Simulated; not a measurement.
# Tl2Ba3Cl2IO4, r2SCAN: a self-consistent calculation at fixed positions

Program: an electronic-structure code (development build), plane waves with its own PAW datasets. The cell is a crystal's, with a point defect. It was generated, and needn't be a real material.

## Input

Lengths are in Å, energies in eV and positions fractional. Keys for the starting density, mixing and convergence are left out.

```yaml
crystal:
  lattice:
    - [-0.015614, 4.441973, 0.017984]
    - [4.555215, -0.015614, -0.006004]
    - [2.287308, 2.160742, -12.89484]
  atoms:
    - { symbol: Tl, position: [0.609094, 0.576294, 0.827028] }
    - { symbol: Tl, position: [0.411383, 0.40083, 0.169734] }
    - { symbol: Ba, position: [0.00643, 0.010745, 7.6e-05] }
    - { symbol: Ba, position: [0.140181, 0.157769, 0.672178] }
    - { symbol: Ba, position: [0.81497, 0.824644, 0.339325] }
    - { symbol: Cl, position: [0.693009, 0.706179, 0.586668] }
    - { symbol: Cl, position: [0.296951, 0.261713, 0.421456] }
    - { symbol: I, position: [0.514425, 0.479857, 0.004394] }
    - { symbol: O, position: [0.594092, 0.090516, 0.823078] }
    - { symbol: O, position: [0.068903, 0.614883, 0.809867] }
    - { symbol: O, position: [0.447434, 0.886934, 0.176743] }
    - { symbol: O, position: [0.928756, 0.417657, 0.180969] }
kpoints:
  mp_grid: { grid: [4, 4, 2], shift: [0.0, 0.5, 0.5] }
magnetization:
  spin_polarized: false
scf:
  occupations: { method: fermi_dirac }
  lower_state_search: "off"
hamiltonian:
  pseudopotentials: { kind: paw }
  xc: r2scan
basis:
  ecutwfc: 500
```

## Result

- Free energy: -52782.9714 eV per cell, -4398.5809 eV per atom (its zero depends on the PAW datasets)
- Energy extrapolated to zero smearing: -52782.9520 eV per cell
- Valence electrons: 111
- k-points at the start of the run: 16
- Spin: not polarised

Electrons near each atom are the smooth valence density's integral over a sphere (radii in Å: Tl 1.40, Ba 1.40, Cl 1.28, I 1.40, O 0.95). The spheres may overlap, only waves up to 11 Å⁻¹ are summed, and the values aren't ionic charges.

| Atom | Electrons |
|---|---|
| Tl 1 | 11.79 |
| Tl 2 | 11.91 |
| Ba 3 | 7.39 |
| Ba 4 | 7.31 |
| Ba 5 | 7.29 |
| Cl 6 | 6.24 |
| Cl 7 | 6.24 |
| I 8 | 16.06 |
| O 9 | 5.59 |
| O 10 | 5.65 |
| O 11 | 5.58 |
| O 12 | 5.61 |

Long-wave Fourier components of the smooth valence density, as its integral over the cell times exp(-iG·r), in electrons:

| h k l | d, Å | Re | Im |
|---|---|---|---|
| 0 0 1 | 12.900 | 26.5 | 0.45 |
| 0 0 2 | 6.450 | -6.11 | -1.36 |
| 0 1 1 | 4.488 | -20.9 | -1.82 |
| 0 1 0 | 4.484 | -19.3 | -1.55 |
| 1 0 0 | 4.383 | -19.6 | 3.96 |
| 1 0 1 | 4.372 | -20.9 | 4.17 |
| 0 0 3 | 4.300 | -9.81 | -3.69 |
| 0 1 2 | 4.030 | -8.34 | -0.75 |
| 0 1 -1 | 4.021 | -9.92 | -2.78 |
| 1 0 -1 | 3.960 | -8.35 | -0.96 |
| 1 0 2 | 3.933 | -12.9 | 0.30 |
| 0 1 3 | 3.419 | 3.47 | -0.63 |
| 0 1 -2 | 3.410 | 3.76 | -4.42 |
| 1 0 -2 | 3.380 | 2.70 | -1.43 |

This state isn't known to be the ground state.
